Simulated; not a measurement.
# Bi4Au8, r2SCAN with spin-orbit coupling: a self-consistent calculation at fixed positions

Program: an electronic-structure code (development build), plane waves with its own PAW datasets. The cell is a known structure type with other elements put in, at an estimated volume. It was generated, and needn't be a real material.

## Input

Lengths are in Å, energies in eV and positions fractional. Keys for the starting density, mixing and convergence are left out.

```yaml
crystal:
  lattice:
    - [8.397603, 0.0, 0.0]
    - [0.0, 7.068139, 0.0]
    - [0.0, 0.0, 4.279206]
  atoms:
    - { symbol: Bi, position: [0.103, 0.244, 0.25] }
    - { symbol: Bi, position: [0.897, 0.756, 0.75] }
    - { symbol: Bi, position: [0.603, 0.256, 0.75] }
    - { symbol: Bi, position: [0.397, 0.744, 0.25] }
    - { symbol: Au, position: [0.085, 0.858, 0.25] }
    - { symbol: Au, position: [0.915, 0.142, 0.75] }
    - { symbol: Au, position: [0.585, 0.642, 0.75] }
    - { symbol: Au, position: [0.415, 0.358, 0.25] }
    - { symbol: Au, position: [0.814, 0.449, 0.25] }
    - { symbol: Au, position: [0.186, 0.551, 0.75] }
    - { symbol: Au, position: [0.314, 0.051, 0.75] }
    - { symbol: Au, position: [0.686, 0.949, 0.25] }
kpoints:
  mp_grid: { grid: [2, 3, 4], shift: [0.0, 0.5, 0.5] }
magnetization:
  noncollinear: true
  spin_orbit: true
scf:
  occupations: { method: fermi_dirac, width: 0.021 }
hamiltonian:
  pseudopotentials: { kind: paw_fr }
  xc: r2scan
basis:
  ecutwfc: 500
```

## Result

- Free energy: -154612.7316 eV per cell, -12884.3943 eV per atom (its zero depends on the PAW datasets)
- Energy extrapolated to zero smearing: -154612.7290 eV per cell
- Valence electrons: 212
- k-points at the start of the run: 8
- Spin: spinor wavefunctions, with every site's spin moment under 0.01 μB

Electrons near each atom are the smooth valence density's integral over a sphere (radii in Å: Bi 1.40, Au 1.40). The spheres may overlap, only waves up to 11 Å⁻¹ are summed, and the values aren't ionic charges.

| Atom | Electrons |
|---|---|
| Bi 1 | 12.99 |
| Bi 2 | 12.99 |
| Bi 3 | 12.99 |
| Bi 4 | 12.99 |
| Au 5 | 17.97 |
| Au 6 | 17.97 |
| Au 7 | 17.97 |
| Au 8 | 17.97 |
| Au 9 | 17.81 |
| Au 10 | 17.81 |
| Au 11 | 17.81 |
| Au 12 | 17.81 |

Long-wave Fourier components of the smooth valence density, as its integral over the cell times exp(-iG·r), in electrons:

| h k l | d, Å | Re | Im |
|---|---|---|---|
| 1 1 0 | 5.408 | 12.3 | 0.00 |
| 1 -1 0 | 5.408 | 12.3 | 0.00 |
| 2 0 0 | 4.199 | -1.02 | 0.00 |
| 1 0 1 | 3.813 | -0.59 | 0.00 |
| 1 0 -1 | 3.813 | 0.59 | 0.00 |
| 2 1 0 | 3.610 | 13.0 | 0.00 |
| 2 -1 0 | 3.610 | -13.0 | 0.00 |
| 0 2 0 | 3.534 | -5.27 | 0.00 |
| 1 1 1 | 3.356 | -0.04 | 0.00 |
| 1 1 -1 | 3.356 | 0.04 | 0.00 |
| 1 -1 1 | 3.356 | 0.04 | 0.00 |
| 1 -1 -1 | 3.356 | -0.04 | 0.00 |
| 1 2 0 | 3.257 | -4.26 | 0.00 |
| 1 -2 0 | 3.257 | 4.26 | 0.00 |

This state isn't known to be the ground state.
